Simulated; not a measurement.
# PS4SrLi2, a composed functional: a self-consistent calculation at fixed positions

Program: an electronic-structure code (development build), plane waves with its own PAW datasets. The cell is a known structure type with other elements put in, at an estimated volume. It was generated, and needn't be a real material.

## Input

Lengths are in Å, energies in eV and positions fractional. Keys for the starting density, mixing and convergence are left out.

```yaml
crystal:
  lattice:
    - [-3.234608, 3.234608, 3.832382]
    - [3.234608, -3.234608, 3.832382]
    - [3.234608, 3.234608, -3.832382]
  atoms:
    - { symbol: P, position: [0.5, 0.5, 0.0] }
    - { symbol: S, position: [0.14205, 0.53335, 0.0] }
    - { symbol: S, position: [0.46665, 0.46665, 0.6087] }
    - { symbol: S, position: [0.53335, 0.14205, 0.0] }
    - { symbol: S, position: [0.85795, 0.85795, 0.3913] }
    - { symbol: Sr, position: [0.0, 0.0, 0.0] }
    - { symbol: Li, position: [0.75, 0.25, 0.5] }
    - { symbol: Li, position: [0.25, 0.75, 0.5] }
kpoints:
  mp_grid: { grid: [4, 4, 4], shift: [0.5, 0.5, 0.5] }
magnetization:
  spin_polarized: false
scf:
  occupations: { method: methfessel_paxton, width: 0.0699 }
  lower_state_search: "off"
hamiltonian:
  pseudopotentials: { kind: paw }
  xc:
    exchange: { pbe: { weight: 1.0, kappa: 0.894, mu: 0.1174 } }
    correlation: lyp
basis:
  ecutwfc: 420
```

## Result

- Free energy: -8160.8994 eV per cell, -1020.1124 eV per atom (its zero depends on the PAW datasets)
- Energy extrapolated to zero smearing: -8160.8989 eV per cell
- Valence electrons: 45
- k-points at the start of the run: 11
- Spin: not polarised

Electrons near each atom are the smooth valence density's integral over a sphere (radii in Å: P 1.39, S 1.32, Sr 1.40, Li 1.40). The spheres may overlap, only waves up to 11 Å⁻¹ are summed, and the values aren't ionic charges.

| Atom | Electrons |
|---|---|
| P 1 | 4.92 |
| S 2 | 5.41 |
| S 3 | 5.41 |
| S 4 | 5.41 |
| S 5 | 5.41 |
| Sr 6 | 8.02 |
| Li 7 | 2.89 |
| Li 8 | 2.89 |

Long-wave Fourier components of the smooth valence density, as its integral over the cell times exp(-iG·r), in electrons:

| h k l | d, Å | Re | Im |
|---|---|---|---|
| 0 1 0 | 4.944 | 0.67 | 0.00 |
| 0 1 -1 | 4.944 | 0.67 | 0.00 |
| 1 0 0 | 4.944 | 0.67 | 0.00 |
| 1 0 -1 | 4.944 | 0.67 | 0.00 |
| 1 -1 0 | 4.574 | 7.14 | 0.00 |
| 0 0 1 | 4.574 | 7.14 | 0.00 |
| 1 1 -1 | 3.832 | -2.56 | 0.00 |
| 1 -1 -1 | 3.235 | 1.45 | 0.00 |
| 1 -1 1 | 3.235 | 1.45 | 0.00 |
| 2 0 -1 | 2.938 | 9.24 | -8.16 |
| 0 2 -1 | 2.938 | 9.24 | -8.16 |
| 1 1 0 | 2.938 | 9.24 | 8.16 |
| 1 1 -2 | 2.938 | 9.24 | 8.16 |
| 1 0 -2 | 2.707 | 3.99 | -4.49 |

This state isn't known to be the ground state.
